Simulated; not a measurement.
# Pd4Th4, PBE: a self-consistent calculation at fixed positions

Program: an electronic-structure code (development build), plane waves with its own PAW datasets. The cell matches entry 2310257 of the Crystallography Open Database, at 0.988 times its volume per atom.

## Input

Lengths are in Å, energies in eV and positions fractional. Keys for the starting density, mixing and convergence are left out.

```yaml
crystal:
  lattice:
    - [7.22097982, 0.0, 0.0]
    - [0.0, 4.55333133, 0.0]
    - [0.0, 0.0, 5.83336431]
  atoms:
    - { symbol: Pd, position: [0.03, 0.25, 0.63], spin: 1.0 }
    - { symbol: Pd, position: [0.47, 0.75, 0.13], spin: 1.0 }
    - { symbol: Pd, position: [0.53, 0.25, 0.87], spin: 1.0 }
    - { symbol: Pd, position: [0.97, 0.75, 0.37], spin: 1.0 }
    - { symbol: Th, position: [0.18, 0.25, 0.124] }
    - { symbol: Th, position: [0.32, 0.75, 0.624] }
    - { symbol: Th, position: [0.68, 0.25, 0.376] }
    - { symbol: Th, position: [0.82, 0.75, 0.876] }
kpoints:
  mp_grid: { grid: [3, 4, 3], shift: [0.0, 0.0, 0.0] }
magnetization:
  spin_polarized: true
scf:
  occupations: { method: fermi_dirac }
hamiltonian:
  pseudopotentials: { kind: paw }
  xc: pbe
basis:
  ecutwfc: 420
```

## Result

- Free energy: -80831.9670 eV per cell, -10103.9959 eV per atom (its zero depends on the PAW datasets)
- Energy extrapolated to zero smearing: -80831.8509 eV per cell
- Valence electrons: 120
- k-points at the start of the run: 12
- Spin: collinear, with every site's spin moment under 0.01 μB

Electrons near each atom are the smooth valence density's integral over a sphere (radii in Å: Pd 1.40, Th 1.40). The spheres may overlap, only waves up to 11 Å⁻¹ are summed, and the values aren't ionic charges.

| Atom | Electrons |
|---|---|
| Pd 1 | 17.46 |
| Pd 2 | 17.46 |
| Pd 3 | 17.46 |
| Pd 4 | 17.46 |
| Th 5 | 8.55 |
| Th 6 | 8.55 |
| Th 7 | 8.55 |
| Th 8 | 8.55 |

Long-wave Fourier components of the smooth valence density, as the integral over the cell of the density times exp(-iG·r), in electrons:

| h k l | d, Å | Re | Im |
|---|---|---|---|
| 1 0 1 | 4.538 | -31.2 | 0.00 |
| 1 0 -1 | 4.538 | -31.2 | 0.00 |
| 2 0 0 | 3.611 | 35.8 | 0.00 |
| 0 1 1 | 3.589 | 23.9 | 0.00 |
| 0 1 -1 | 3.589 | -23.9 | 0.00 |
| 1 1 1 | 3.214 | -4.82 | 0.00 |
| 1 1 -1 | 3.214 | -4.82 | 0.00 |
| 1 -1 1 | 3.214 | 4.82 | 0.00 |
| 1 -1 -1 | 3.214 | 4.82 | 0.00 |
| 2 0 1 | 3.070 | 4.17 | 0.00 |
| 2 0 -1 | 3.070 | -4.17 | 0.00 |
| 0 0 2 | 2.917 | -2.83 | 0.00 |
| 2 1 0 | 2.829 | -26.4 | 0.00 |
| 2 -1 0 | 2.829 | 26.4 | 0.00 |

This state isn't known to be the ground state.
